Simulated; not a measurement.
# O6CoMoBa2, a composed functional: a self-consistent calculation at fixed positions

Program: an electronic-structure code (development build), plane waves with its own PAW datasets. The cell is a known structure type with other elements put in, at an estimated volume. It was generated, and needn't be a real material.

## Input

Lengths are in Å, energies in eV and positions fractional. Keys for the starting density, mixing and convergence are left out.

```yaml
crystal:
  lattice:
    - [0.0, 5.7218, 0.0]
    - [5.7218, 0.0, 0.0]
    - [2.8609, 2.8609, -4.089219]
  atoms:
    - { symbol: O, position: [0.2282, 0.2897, 0.0] }
    - { symbol: O, position: [0.2897, 0.7718, 0.0] }
    - { symbol: O, position: [0.7718, 0.7103, 0.0] }
    - { symbol: O, position: [0.7103, 0.2282, 0.0] }
    - { symbol: Co, position: [0.0, 0.0, 0.0] }
    - { symbol: Mo, position: [0.5, 0.5, 0.0] }
    - { symbol: Ba, position: [0.75, 0.25, 0.5] }
    - { symbol: Ba, position: [0.25, 0.75, 0.5] }
    - { symbol: O, position: [0.2575, 0.2575, 0.485] }
    - { symbol: O, position: [0.7425, 0.7425, 0.515] }
kpoints:
  mp_grid: { grid: [2, 2, 3], shift: [0, 0, 0] }
magnetization:
  spin_polarized: false
scf:
  occupations: { method: fermi_dirac }
hamiltonian:
  pseudopotentials: { kind: paw }
  xc: { exchange: pbe, correlation: pbe, exx: { coeff: 0.227 } }
basis:
  ecutwfc: 420
```

## Result

The hybrid ran on the mesh above. Its free energy and density were then corrected to a 4×4×5 mesh, by adding the change that a PBE run showed between the two meshes.

- Free energy: -25397.5021 eV per cell, -2539.7502 eV per atom (its zero depends on the PAW datasets)
- Valence electrons: 87
- k-points at the start of the run: 8
- Spin: not polarised

Electrons near each atom are the smooth valence density's integral over a sphere (radii in Å: O 0.95, Co 1.39, Mo 1.40, Ba 1.40). The spheres may overlap, only waves up to 11 Å⁻¹ are summed, and the values aren't ionic charges.

| Atom | Electrons |
|---|---|
| O 1 | 5.71 |
| O 2 | 5.71 |
| O 3 | 5.71 |
| O 4 | 5.71 |
| Co 5 | 16.48 |
| Mo 6 | 13.26 |
| Ba 7 | 7.42 |
| Ba 8 | 7.42 |
| O 9 | 5.70 |
| O 10 | 5.70 |

Long-wave Fourier components of the smooth valence density, as its integral over the cell times exp(-iG·r), in electrons:

| h k l | d, Å | Re | Im |
|---|---|---|---|
| 0 1 0 | 4.688 | 2.58 | 0.00 |
| 0 1 1 | 4.688 | 2.58 | 0.00 |
| 1 0 0 | 4.688 | 2.58 | 0.00 |
| 1 0 1 | 4.688 | 2.58 | 0.00 |
| 0 0 1 | 4.089 | 23.4 | 0.00 |
| 1 1 1 | 4.046 | 22.5 | 0.00 |
| 1 -1 0 | 4.046 | 22.5 | 0.00 |
| 1 1 0 | 2.876 | 16.2 | 0.00 |
| 1 1 2 | 2.876 | 16.2 | 0.00 |
| 1 -1 1 | 2.876 | 16.3 | 0.00 |
| 1 -1 -1 | 2.876 | 16.3 | 0.00 |
| 0 2 1 | 2.861 | 18.1 | 0.00 |
| 2 0 1 | 2.861 | 18.1 | 0.00 |
| 0 1 2 | 2.461 | 5.50 | 0.00 |

This state isn't known to be the ground state.
